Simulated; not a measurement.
# N2Sn2C2Ag2Bi2Se4, a composed functional: a self-consistent calculation at fixed positions

Program: an electronic-structure code (development build), plane waves with its own PAW datasets. The cell is a stack of two films. It was generated, and needn't be a real material.

## Input

Lengths are in Å, energies in eV and positions fractional. Keys for the starting density, mixing and convergence are left out.

```yaml
crystal:
  lattice:
    - [3.849356, -0.00523, -0.027526]
    - [-1.920144, -3.319286, 0.017608]
    - [-0.155474, -0.025076, 21.841196]
  atoms:
    - { symbol: "N", position: [0.345567, 0.158987, 0.071664] }
    - { symbol: "N", position: [0.972765, 0.459753, 0.180065] }
    - { symbol: Sn, position: [0.708904, 0.799515, 0.04377] }
    - { symbol: Sn, position: [0.36553, 0.174571, 0.163163] }
    - { symbol: C, position: [0.008369, 0.560255, 0.027728] }
    - { symbol: C, position: [0.683619, 0.849821, 0.129251] }
    - { symbol: Ag, position: [0.195511, 0.976677, 0.273803] }
    - { symbol: Ag, position: [0.551925, 0.780853, 0.645536] }
    - { symbol: Bi, position: [0.949865, 0.43912, 0.45654] }
    - { symbol: Bi, position: [0.281548, 0.05244, 0.836388] }
    - { symbol: Se, position: [0.222437, 0.026121, 0.571435] }
    - { symbol: Se, position: [0.587971, 0.711945, 0.942922] }
    - { symbol: Se, position: [0.55898, 0.715325, 0.353505] }
    - { symbol: Se, position: [0.925287, 0.44391, 0.727996] }
kpoints:
  mp_grid: { grid: [5, 5, 1], shift: [0.5, 0.0, 0.5] }
magnetization:
  spin_polarized: false
scf:
  occupations: { method: fermi_dirac }
  lower_state_search: "off"
hamiltonian:
  pseudopotentials: { kind: paw }
  xc: { exchange: b88, correlation: none }
basis:
  ecutwfc: 420
```

## Result

- Free energy: -74593.9861 eV per cell, -5328.1419 eV per atom (its zero depends on the PAW datasets)
- Energy extrapolated to zero smearing: -74593.8429 eV per cell
- Valence electrons: 178
- k-points at the start of the run: 13
- Spin: not polarised

Electrons near each atom are the smooth valence density's integral over a sphere (radii in Å: N 1.02, Sn 1.40, C 1.06, Ag 1.40, Bi 1.40, Se 1.40). The spheres may overlap, only waves up to 11 Å⁻¹ are summed, and the values aren't ionic charges.

| Atom | Electrons |
|---|---|
| N 1 | 4.84 |
| N 2 | 4.65 |
| Sn 3 | 13.42 |
| Sn 4 | 12.76 |
| C 5 | 3.68 |
| C 6 | 3.79 |
| Ag 7 | 18.01 |
| Ag 8 | 17.97 |
| Bi 9 | 12.60 |
| Bi 10 | 12.62 |
| Se 11 | 14.90 |
| Se 12 | 15.14 |
| Se 13 | 14.92 |
| Se 14 | 14.84 |

Long-wave Fourier components of the smooth valence density, as its integral over the cell times exp(-iG·r), in electrons:

| h k l | d, Å | Re | Im |
|---|---|---|---|
| 0 0 1 | 21.840 | 1.54 | -5.27 |
| 0 0 2 | 10.920 | -5.95 | -15.2 |
| 0 0 3 | 7.280 | 18.2 | 4.70 |
| 0 0 4 | 5.460 | -7.27 | -2.65 |
| 0 0 5 | 4.368 | -0.60 | -1.60 |
| 0 0 6 | 3.640 | 2.82 | 5.67 |
| 1 0 0 | 3.334 | -15.1 | -8.30 |
| 1 -1 0 | 3.326 | 11.1 | -7.42 |
| 0 1 0 | 3.322 | 15.7 | 25.4 |
| 1 0 -1 | 3.302 | -1.79 | 7.31 |
| 1 -1 -1 | 3.295 | 26.9 | 11.2 |
| 1 0 1 | 3.291 | -20.5 | 10.3 |
| 0 1 1 | 3.285 | 0.04 | -6.79 |
| 0 1 -1 | 3.283 | 4.19 | 11.6 |

This state isn't known to be the ground state.
